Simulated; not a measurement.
# Ir4Cm2, PBE: a self-consistent calculation at fixed positions

Program: an electronic-structure code (development build), plane waves with its own PAW datasets. The cell is strained, with displaced atoms. It was generated, and needn't be a real material.

## Input

Lengths are in Å, energies in eV and positions fractional. Keys for the starting density, mixing and convergence are left out.

```yaml
crystal:
  lattice:
    - [-0.013199, 3.822201, 3.783174]
    - [3.855148, 0.022579, 3.747397]
    - [3.853409, 3.784685, 0.024318]
  atoms:
    - { symbol: Ir, position: [0.623321, 0.633714, 0.623451] }
    - { symbol: Ir, position: [0.109222, 0.658632, 0.603216] }
    - { symbol: Ir, position: [0.640775, 0.619989, 0.124392] }
    - { symbol: Ir, position: [0.621619, 0.13182, 0.619744] }
    - { symbol: Cm, position: [0.997913, 0.010034, 0.990154] }
    - { symbol: Cm, position: [0.240595, 0.251388, 0.248551] }
kpoints:
  mp_grid: { grid: [4, 4, 4], shift: [0.5, 0.0, 0.5] }
magnetization:
  spin_polarized: false
scf:
  occupations: { method: fermi_dirac }
  lower_state_search: "off"
hamiltonian:
  pseudopotentials: { kind: paw }
  xc: pbe
basis:
  ecutwfc: 420
```

## Result

- Free energy: -80125.7220 eV per cell, -13354.2870 eV per atom (its zero depends on the PAW datasets)
- Energy extrapolated to zero smearing: -80125.1841 eV per cell
- Valence electrons: 104
- k-points at the start of the run: 32
- Spin: not polarised

Electrons near each atom are the smooth valence density's integral over a sphere (radii in Å: Ir 1.40, Cm 1.40). The spheres may overlap, only waves up to 11 Å⁻¹ are summed, and the values aren't ionic charges.

| Atom | Electrons |
|---|---|
| Ir 1 | 16.06 |
| Ir 2 | 16.07 |
| Ir 3 | 16.07 |
| Ir 4 | 16.09 |
| Cm 5 | 15.55 |
| Cm 6 | 15.56 |

Long-wave Fourier components of the smooth valence density, as its integral over the cell times exp(-iG·r), in electrons:

| h k l | d, Å | Re | Im |
|---|---|---|---|
| 1 0 0 | 4.423 | -3.14 | 7.20 |
| 1 1 1 | 4.403 | -6.16 | -5.36 |
| 0 1 0 | 4.367 | -3.61 | 6.16 |
| 0 0 1 | 4.364 | -6.88 | 4.54 |
| 0 1 1 | 3.861 | -1.77 | 0.02 |
| 1 0 1 | 3.792 | -0.78 | -0.29 |
| 1 1 0 | 3.753 | 0.26 | -1.23 |
| 1 -1 0 | 2.711 | 17.3 | -2.67 |
| 1 1 2 | 2.700 | 16.7 | 3.80 |
| 1 0 -1 | 2.695 | 16.9 | 1.17 |
| 2 1 1 | 2.689 | 16.7 | -0.81 |
| 1 2 1 | 2.687 | 16.6 | -0.85 |
| 0 1 -1 | 2.646 | 15.9 | -4.28 |
| 1 -1 -1 | 2.326 | 16.7 | 17.3 |

This state isn't known to be the ground state.
